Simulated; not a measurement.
# Mn2S2, PBE +U: a self-consistent calculation at fixed positions

Program: an electronic-structure code (development build), plane waves with its own PAW datasets. The cell is a known structure type with other elements put in, at an estimated volume. It was generated, and needn't be a real material.

## Input

Lengths are in Å, energies in eV and positions fractional. Keys for the starting density, mixing and convergence are left out.

```yaml
crystal:
  lattice:
    - [5.3207463, 2.66037315, 2.66037315]
    - [2.66037315, 5.3207463, 2.66037315]
    - [2.66037315, 2.66037315, 5.3207463]
  atoms:
    - { symbol: Mn, position: [0.0, 0.0, 0.0], spin: 5.0 }
    - { symbol: Mn, position: [0.5, 0.5, 0.5], spin: -5.0 }
    - { symbol: S, position: [0.25, 0.25, 0.25] }
    - { symbol: S, position: [0.75, 0.75, 0.75] }
kpoints:
  mp_grid: { grid: [6, 6, 6], shift: [0.0, 0.0, 0.0] }
magnetization:
  spin_polarized: true
scf:
  occupations: { method: fermi_dirac, width: 0.0202 }
hamiltonian:
  pseudopotentials: { kind: paw }
  xc: pbe
  hubbard:
    projectors: all-electron-ortho-atomic
    sites: [{ species: Mn, l: d, u_eff: 1.86 }]
basis:
  ecutwfc: 420
```

## Result

- Free energy: -9603.0041 eV per cell, -2400.7510 eV per atom (its zero depends on the PAW datasets)
- Energy extrapolated to zero smearing: -9603.0041 eV per cell
- Valence electrons: 42
- k-points at the start of the run: 32
- Spin: collinear
- Total spin moment of the cell: about 0.0 μB

Electrons near each atom are the smooth valence density's integral over a sphere (radii in Å: Mn 1.40, S 1.32). The spheres may overlap, only waves up to 11 Å⁻¹ are summed, and the values aren't ionic charges. The spin moments are the program's own, from other spheres that don't overlap.

| Atom | Electrons | Spin moment, μB |
|---|---|---|
| Mn 1 | 13.81 | 4.38 |
| Mn 2 | 13.81 | -4.38 |
| S 3 | 5.38 | 0.00 |
| S 4 | 5.38 | 0.00 |

Long-wave Fourier components of the smooth valence density, as its integral over the cell times exp(-iG·r), in electrons:

| h k l | d, Å | Re | Im |
|---|---|---|---|
| 0 1 1 | 3.072 | 15.3 | 0.00 |
| 1 0 1 | 3.072 | 15.3 | 0.00 |
| 1 1 0 | 3.072 | 15.3 | 0.00 |
| 2 2 2 | 3.072 | 15.3 | 0.00 |
| 1 2 1 | 2.660 | 23.3 | 0.00 |
| 1 1 2 | 2.660 | 23.3 | 0.00 |
| 2 1 1 | 2.660 | 23.3 | 0.00 |
| 0 1 -1 | 1.881 | 15.3 | 0.00 |
| 1 -1 0 | 1.881 | 15.3 | 0.00 |
| 1 0 -1 | 1.881 | 15.3 | 0.00 |
| 2 3 3 | 1.881 | 15.3 | 0.00 |
| 3 3 2 | 1.881 | 15.3 | 0.00 |
| 3 2 3 | 1.881 | 15.3 | 0.00 |
| 0 2 0 | 1.604 | 11.6 | 0.00 |

This state isn't known to be the ground state.
